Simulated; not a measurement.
# F6VHf, r2SCAN with spin-orbit coupling: a self-consistent calculation at fixed positions

Program: an electronic-structure code (development build), plane waves with its own PAW datasets. The cell is strained, with displaced atoms. It was generated, and needn't be a real material.

## Input

Lengths are in Å, energies in eV and positions fractional. Keys for the starting density, mixing and convergence are left out.

```yaml
crystal:
  lattice:
    - [0.013842, 3.968065, 3.931858]
    - [4.013161, -0.041539, 3.98724]
    - [3.999417, 4.009703, -0.027796]
  atoms:
    - { symbol: F, position: [0.238995, 0.261133, 0.771175] }
    - { symbol: F, position: [0.752827, 0.75788, 0.249221] }
    - { symbol: F, position: [0.75388, 0.243222, 0.261407] }
    - { symbol: F, position: [0.252917, 0.741731, 0.737537] }
    - { symbol: F, position: [0.237794, 0.732246, 0.245914] }
    - { symbol: F, position: [0.745715, 0.254657, 0.765525] }
    - { symbol: V, position: [0.526828, 0.507023, 0.485186], spin: 2, spin_axis: [0.00248, 0.71034, 0.70386] }
    - { symbol: Hf, position: [0.995056, 0.012347, 0.995353] }
kpoints:
  mp_grid: { grid: [4, 4, 4], shift: [0.0, 0.5, 0.0] }
magnetization:
  noncollinear: true
  spin_orbit: true
scf:
  occupations: { method: gaussian, width: 0.0119 }
hamiltonian:
  pseudopotentials: { kind: paw_fr }
  xc: r2scan
basis:
  ecutwfc: 500
```

## Result

- Free energy: -23493.5511 eV per cell, -2936.6939 eV per atom (its zero depends on the PAW datasets)
- Energy extrapolated to zero smearing: -23493.5511 eV per cell
- Valence electrons: 81
- k-points at the start of the run: 64
- Spin: spinor wavefunctions
- Total spin moment of the cell: about (0.0, 2.1, 2.1) μB

Electrons near each atom are the smooth valence density's integral over a sphere (radii in Å: F 0.96, V 1.40, Hf 1.40). The spheres may overlap, only waves up to 11 Å⁻¹ are summed, and the values aren't ionic charges. The spin moments are the program's own, under a smooth weight round each atom that overlaps its neighbours', so an atom can show some of a neighbour's spin and they needn't add up to the total.

| Atom | Electrons | Spin moment (x, y, z), μB |
|---|---|---|
| F 1 | 6.80 | 0.00, 0.06, 0.06 |
| F 2 | 6.84 | 0.00, 0.14, 0.14 |
| F 3 | 6.82 | 0.00, 0.12, 0.12 |
| F 4 | 6.79 | 0.00, 0.11, 0.11 |
| F 5 | 6.79 | 0.00, 0.06, 0.06 |
| F 6 | 6.83 | 0.00, 0.09, 0.09 |
| V 7 | 12.65 | 0.01, 1.71, 1.69 |
| Hf 8 | 24.57 | 0.00, 0.04, 0.04 |

Long-wave Fourier components of the smooth valence density, as its integral over the cell times exp(-iG·r), in electrons:

| h k l | d, Å | Re | Im |
|---|---|---|---|
| 0 1 0 | 4.654 | 9.58 | -1.16 |
| 0 0 1 | 4.633 | 11.5 | -0.44 |
| 1 1 1 | 4.590 | 11.3 | 0.98 |
| 1 0 0 | 4.569 | 11.7 | 2.35 |
| 1 0 1 | 4.009 | 42.0 | -0.44 |
| 0 1 1 | 3.999 | 41.9 | -2.58 |
| 1 1 0 | 3.973 | 41.7 | -1.09 |
| 0 1 -1 | 2.852 | 13.9 | -3.32 |
| 1 1 2 | 2.832 | 14.2 | -2.30 |
| 1 -1 0 | 2.831 | 13.8 | 2.34 |
| 1 2 1 | 2.828 | 13.7 | -1.03 |
| 1 0 -1 | 2.809 | 13.8 | -1.82 |
| 2 1 1 | 2.793 | 13.8 | -2.36 |
| 1 -1 1 | 2.430 | 8.23 | 2.24 |

This state isn't known to be the ground state.
